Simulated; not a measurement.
# Zn18O17, r2SCAN: a self-consistent calculation at fixed positions

Program: an electronic-structure code (development build), plane waves with its own PAW datasets. The cell is a crystal's, with a point defect. It was generated, and needn't be a real material.

## Input

Lengths are in Å, energies in eV and positions fractional. Keys for the starting density, mixing and convergence are left out.

```yaml
crystal:
  lattice:
    - [9.74273315, 0.0, 0.0]
    - [-4.87136658, 8.43745441, 0.0]
    - [0.0, 0.0, 5.24483801]
  atoms:
    - { symbol: Zn, position: [0.111111111, 0.888888889, 0.0], spin: 2.45 }
    - { symbol: Zn, position: [0.111111111, 0.222222222, 0.0], spin: 2.45 }
    - { symbol: Zn, position: [0.126401764, 0.563200882, 0.008325761], spin: 2.45 }
    - { symbol: Zn, position: [0.444444444, 0.888888889, 0.0], spin: 2.45 }
    - { symbol: Zn, position: [0.444444444, 0.222222222, 0.0], spin: 2.45 }
    - { symbol: Zn, position: [0.444444444, 0.555555556, 0.0], spin: 2.45 }
    - { symbol: Zn, position: [0.777777778, 0.888888889, 0.0], spin: 2.45 }
    - { symbol: Zn, position: [0.770132451, 0.206931569, 0.008325761], spin: 2.45 }
    - { symbol: Zn, position: [0.770132451, 0.563200882, 0.008325761], spin: 2.45 }
    - { symbol: Zn, position: [0.222222222, 0.777777778, 0.5], spin: 2.45 }
    - { symbol: Zn, position: [0.222222222, 0.111111111, 0.5], spin: 2.45 }
    - { symbol: Zn, position: [0.222222222, 0.444444444, 0.5], spin: 2.45 }
    - { symbol: Zn, position: [0.555555556, 0.777777778, 0.5], spin: 2.45 }
    - { symbol: Zn, position: [0.555555556, 0.111111111, 0.5], spin: 2.45 }
    - { symbol: Zn, position: [0.555555556, 0.444444444, 0.5], spin: 2.45 }
    - { symbol: Zn, position: [0.888888889, 0.777777778, 0.5], spin: 2.45 }
    - { symbol: Zn, position: [0.888888889, 0.111111111, 0.5], spin: 2.45 }
    - { symbol: Zn, position: [0.888888889, 0.444444444, 0.474030874], spin: 2.45 }
    - { symbol: O, position: [0.111111111, 0.888888889, 0.379], spin: 2.45 }
    - { symbol: O, position: [0.111111111, 0.222222222, 0.379], spin: 2.45 }
    - { symbol: O, position: [0.111111111, 0.555555556, 0.379], spin: 2.45 }
    - { symbol: O, position: [0.444444444, 0.888888889, 0.379], spin: 2.45 }
    - { symbol: O, position: [0.444444444, 0.222222222, 0.379], spin: 2.45 }
    - { symbol: O, position: [0.444444444, 0.555555556, 0.379], spin: 2.45 }
    - { symbol: O, position: [0.777777778, 0.888888889, 0.379], spin: 2.45 }
    - { symbol: O, position: [0.777777778, 0.222222222, 0.379], spin: 2.45 }
    - { symbol: O, position: [0.777777778, 0.555555556, 0.379], spin: 2.45 }
    - { symbol: O, position: [0.222222222, 0.777777778, 0.879], spin: 2.45 }
    - { symbol: O, position: [0.222222222, 0.111111111, 0.879], spin: 2.45 }
    - { symbol: O, position: [0.222222222, 0.444444444, 0.879], spin: 2.45 }
    - { symbol: O, position: [0.555555556, 0.777777778, 0.879], spin: 2.45 }
    - { symbol: O, position: [0.555555556, 0.111111111, 0.879], spin: 2.45 }
    - { symbol: O, position: [0.555555556, 0.444444444, 0.879], spin: 2.45 }
    - { symbol: O, position: [0.888888889, 0.777777778, 0.879], spin: 2.45 }
    - { symbol: O, position: [0.888888889, 0.111111111, 0.879], spin: 2.45 }
kpoints:
  mp_grid: { grid: [2, 2, 4], shift: [0.0, 0.0, 0.5] }
magnetization:
  spin_polarized: true
scf:
  occupations: { method: fermi_dirac, width: 0.0454 }
  lower_state_search: "off"
hamiltonian:
  pseudopotentials: { kind: paw }
  xc: r2scan
basis:
  ecutwfc: 500
total_charge: 1
```

## Result

- Free energy: -69545.7319 eV per cell, -1987.0209 eV per atom (its zero depends on the PAW datasets)
- Valence electrons: 317
- Spin: collinear

Electrons near each atom are the smooth valence density's integral over a sphere (radii in Å: Zn 1.40, O 0.95). The spheres may overlap, only waves up to 11 Å⁻¹ are summed, and the values aren't ionic charges. The spin moments are the program's own, from other spheres that don't overlap.

| Atom | Electrons | Spin moment, μB |
|---|---|---|
| Zn 1 | 11.76 | 0.00 |
| Zn 2 | 11.76 | 0.00 |
| Zn 3 | 11.66 | 0.01 |
| Zn 4 | 11.76 | 0.00 |
| Zn 5 | 11.76 | 0.00 |
| Zn 6 | 11.76 | 0.00 |
| Zn 7 | 11.76 | 0.00 |
| Zn 8 | 11.66 | 0.01 |
| Zn 9 | 11.66 | 0.01 |
| Zn 10 | 11.77 | 0.00 |
| Zn 11 | 11.77 | 0.00 |
| Zn 12 | 11.77 | 0.00 |
| Zn 13 | 11.77 | 0.00 |
| Zn 14 | 11.77 | 0.00 |
| Zn 15 | 11.77 | 0.00 |
| Zn 16 | 11.77 | 0.00 |
| Zn 17 | 11.77 | 0.00 |
| Zn 18 | 11.66 | 0.01 |
| O 19 | 5.74 | 0.00 |
| O 20 | 5.74 | 0.00 |
| O 21 | 5.75 | 0.04 |
| O 22 | 5.74 | 0.00 |
| O 23 | 5.74 | 0.00 |
| O 24 | 5.74 | 0.00 |
| O 25 | 5.74 | 0.00 |
| O 26 | 5.75 | 0.04 |
| O 27 | 5.75 | 0.04 |
| O 28 | 5.75 | 0.02 |
| O 29 | 5.74 | 0.00 |
| O 30 | 5.75 | 0.02 |
| O 31 | 5.74 | 0.00 |
| O 32 | 5.75 | 0.02 |
| O 33 | 5.75 | 0.02 |
| O 34 | 5.75 | 0.02 |
| O 35 | 5.75 | 0.02 |

Long-wave Fourier components of the smooth valence density, as its integral over the cell times exp(-iG·r), in electrons:

| h k l | d, Å | Re | Im |
|---|---|---|---|
| 0 1 0 | 8.438 | 7.04 | 3.26 |
| 1 -1 0 | 8.438 | 7.04 | 3.26 |
| 1 0 0 | 8.438 | -6.34 | -4.47 |
| 0 0 1 | 5.245 | -4.01 | -7.15 |
| 1 1 0 | 4.871 | 3.94 | 6.82 |
| 1 -2 0 | 4.871 | -7.88 | 0.00 |
| 2 -1 0 | 4.871 | 3.94 | 6.82 |
| 0 1 1 | 4.454 | 2.89 | 8.13 |
| 0 1 -1 | 4.454 | 6.73 | -3.40 |
| 1 0 1 | 4.454 | -0.42 | -7.52 |
| 1 0 -1 | 4.454 | -8.48 | 1.56 |
| 1 -1 1 | 4.454 | 2.89 | 8.13 |
| 1 -1 -1 | 4.454 | 6.73 | -3.40 |
| 0 2 0 | 4.219 | -4.62 | -6.37 |

This state isn't known to be the ground state.
